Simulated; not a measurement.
# CoGa5U, PBE: a self-consistent calculation at fixed positions

Program: an electronic-structure code (development build), plane waves with its own PAW datasets. The cell matches entry 1524451 of the Crystallography Open Database, at 1.003 times its volume per atom.

## Input

Lengths are in Å, energies in eV and positions fractional. Keys for the starting density, mixing and convergence are left out.

```yaml
crystal:
  lattice:
    - [4.23943797, 0.0, 0.0]
    - [0.0, 4.23943797, 0.0]
    - [0.0, 0.0, 6.73373722]
  atoms:
    - { symbol: Co, position: [0.0, 0.0, 0.5] }
    - { symbol: Ga, position: [0.5, 0.5, 0.0] }
    - { symbol: U, position: [0.0, 0.0, 0.0] }
    - { symbol: Ga, position: [0.0, 0.5, 0.3082] }
    - { symbol: Ga, position: [0.5, 0.0, 0.3082] }
    - { symbol: Ga, position: [0.0, 0.5, 0.6918] }
    - { symbol: Ga, position: [0.5, 0.0, 0.6918] }
kpoints:
  mp_grid: { grid: [4, 4, 3], shift: [0.5, 0.5, 0.5] }
magnetization:
  spin_polarized: true
scf:
  occupations: { method: fermi_dirac }
hamiltonian:
  pseudopotentials: { kind: paw }
  xc: pbe
basis:
  ecutwfc: 420
```

## Result

- Free energy: -38134.0935 eV per cell, -5447.7276 eV per atom (its zero depends on the PAW datasets)
- Energy extrapolated to zero smearing: -38133.9763 eV per cell
- Valence electrons: 96
- k-points at the start of the run: 6
- Spin: collinear
- Total spin moment of the cell: about 1.7 μB

Electrons near each atom are the smooth valence density's integral over a sphere (radii in Å: Co 1.39, Ga 1.40, U 1.40). The spheres may overlap, only waves up to 11 Å⁻¹ are summed, and the values aren't ionic charges. The spin moments are the program's own, from other spheres that don't overlap.

| Atom | Electrons | Spin moment, μB |
|---|---|---|
| Co 1 | 17.05 | -0.07 |
| Ga 2 | 12.04 | 0.05 |
| U 3 | 10.91 | 1.47 |
| Ga 4 | 12.18 | 0.00 |
| Ga 5 | 12.18 | 0.00 |
| Ga 6 | 12.18 | 0.00 |
| Ga 7 | 12.18 | 0.00 |

Long-wave Fourier components of the smooth valence density, as the integral over the cell of the density times exp(-iG·r), in electrons:

| h k l | d, Å | Re | Im |
|---|---|---|---|
| 0 0 1 | 6.734 | -9.60 | 0.00 |
| 0 1 0 | 4.239 | 12.5 | 0.00 |
| 1 0 0 | 4.239 | 12.5 | 0.00 |
| 0 1 1 | 3.588 | -16.6 | 0.00 |
| 0 1 -1 | 3.588 | -16.6 | 0.00 |
| 1 0 1 | 3.588 | -16.6 | 0.00 |
| 1 0 -1 | 3.588 | -16.6 | 0.00 |
| 0 0 2 | 3.367 | 0.87 | 0.00 |
| 1 1 0 | 2.998 | -9.30 | 0.00 |
| 1 -1 0 | 2.998 | -9.30 | 0.00 |
| 1 1 1 | 2.739 | 13.4 | 0.00 |
| 1 1 -1 | 2.739 | 13.4 | 0.00 |
| 1 -1 1 | 2.739 | 13.4 | 0.00 |
| 1 -1 -1 | 2.739 | 13.4 | 0.00 |

This state isn't known to be the ground state. An open f shell has many self-consistent states, and a run often ends in a higher one.
